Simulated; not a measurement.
# Sr6P8, r2SCAN: a self-consistent calculation at fixed positions

Program: an electronic-structure code (development build), plane waves with its own PAW datasets. The cell matches entry 1537249 of the Crystallography Open Database, at 1.013 times its volume per atom.

## Input

Lengths are in Å, energies in eV and positions fractional. Keys for the starting density, mixing and convergence are left out.

```yaml
crystal:
  lattice:
    - [-7.179992, 0.0, 2.931746]
    - [0.0, 0.0, 5.863493]
    - [0.0, 8.722435, 2.931746]
  atoms:
    - { symbol: Sr, position: [0.0, 0.25, 0.0] }
    - { symbol: Sr, position: [0.5, 0.5, 0.5] }
    - { symbol: P, position: [0.8376, 0.8348, 0.001] }
    - { symbol: P, position: [0.1624, 0.6734, 0.999] }
    - { symbol: P, position: [0.6624, 0.9224, 0.501] }
    - { symbol: P, position: [0.3376, 0.0858, 0.499] }
    - { symbol: Sr, position: [0.5054, 0.1616, 0.164] }
    - { symbol: Sr, position: [0.4946, 0.831, 0.836] }
    - { symbol: Sr, position: [0.9946, 0.917, 0.664] }
    - { symbol: Sr, position: [0.0054, 0.5756, 0.336] }
    - { symbol: P, position: [0.316, 0.4301, 0.8462] }
    - { symbol: P, position: [0.684, 0.5923, 0.1538] }
    - { symbol: P, position: [0.184, 0.9961, 0.3462] }
    - { symbol: P, position: [0.816, 0.5263, 0.6538] }
kpoints:
  mp_grid: { grid: [3, 4, 2], shift: [0.0, 0.0, 0.5] }
magnetization:
  spin_polarized: false
scf:
  occupations: { method: fermi_dirac }
  lower_state_search: "off"
hamiltonian:
  pseudopotentials: { kind: paw }
  xc: r2scan
basis:
  ecutwfc: 500
```

## Result

- Free energy: -27420.0886 eV per cell, -1958.5778 eV per atom (its zero depends on the PAW datasets)
- Energy extrapolated to zero smearing: -27420.0877 eV per cell
- Valence electrons: 100
- k-points at the start of the run: 12
- Spin: not polarised

Electrons near each atom are the smooth valence density's integral over a sphere (radii in Å: Sr 1.40, P 1.39). The spheres may overlap, only waves up to 11 Å⁻¹ are summed, and the values aren't ionic charges.

| Atom | Electrons |
|---|---|
| Sr 1 | 8.05 |
| Sr 2 | 8.05 |
| P 3 | 4.66 |
| P 4 | 4.66 |
| P 5 | 4.66 |
| P 6 | 4.66 |
| Sr 7 | 8.05 |
| Sr 8 | 8.05 |
| Sr 9 | 8.05 |
| Sr 10 | 8.05 |
| P 11 | 4.58 |
| P 12 | 4.58 |
| P 13 | 4.58 |
| P 14 | 4.58 |

Long-wave Fourier components of the smooth valence density, as its integral over the cell times exp(-iG·r), in electrons:

| h k l | d, Å | Re | Im |
|---|---|---|---|
| 1 0 1 | 5.543 | 3.82 | 0.00 |
| 1 0 -1 | 5.543 | 3.82 | 0.00 |
| 0 1 0 | 5.183 | -0.06 | 7.16 |
| 0 1 1 | 5.183 | -7.16 | -0.06 |
| 1 1 0 | 5.183 | -7.16 | -0.06 |
| 1 1 1 | 5.183 | -0.06 | 7.16 |
| 0 0 2 | 4.361 | 8.71 | 0.00 |
| 0 1 2 | 3.968 | -7.96 | -8.94 |
| 1 1 2 | 3.968 | 8.94 | -7.96 |
| 1 1 -1 | 3.968 | -7.96 | -8.94 |
| 0 1 -1 | 3.968 | 8.94 | -7.96 |
| 1 0 -2 | 3.728 | -9.84 | 0.00 |
| 1 0 2 | 3.728 | 9.84 | 0.00 |
| 2 1 0 | 3.627 | 3.99 | -3.60 |

This state isn't known to be the ground state.
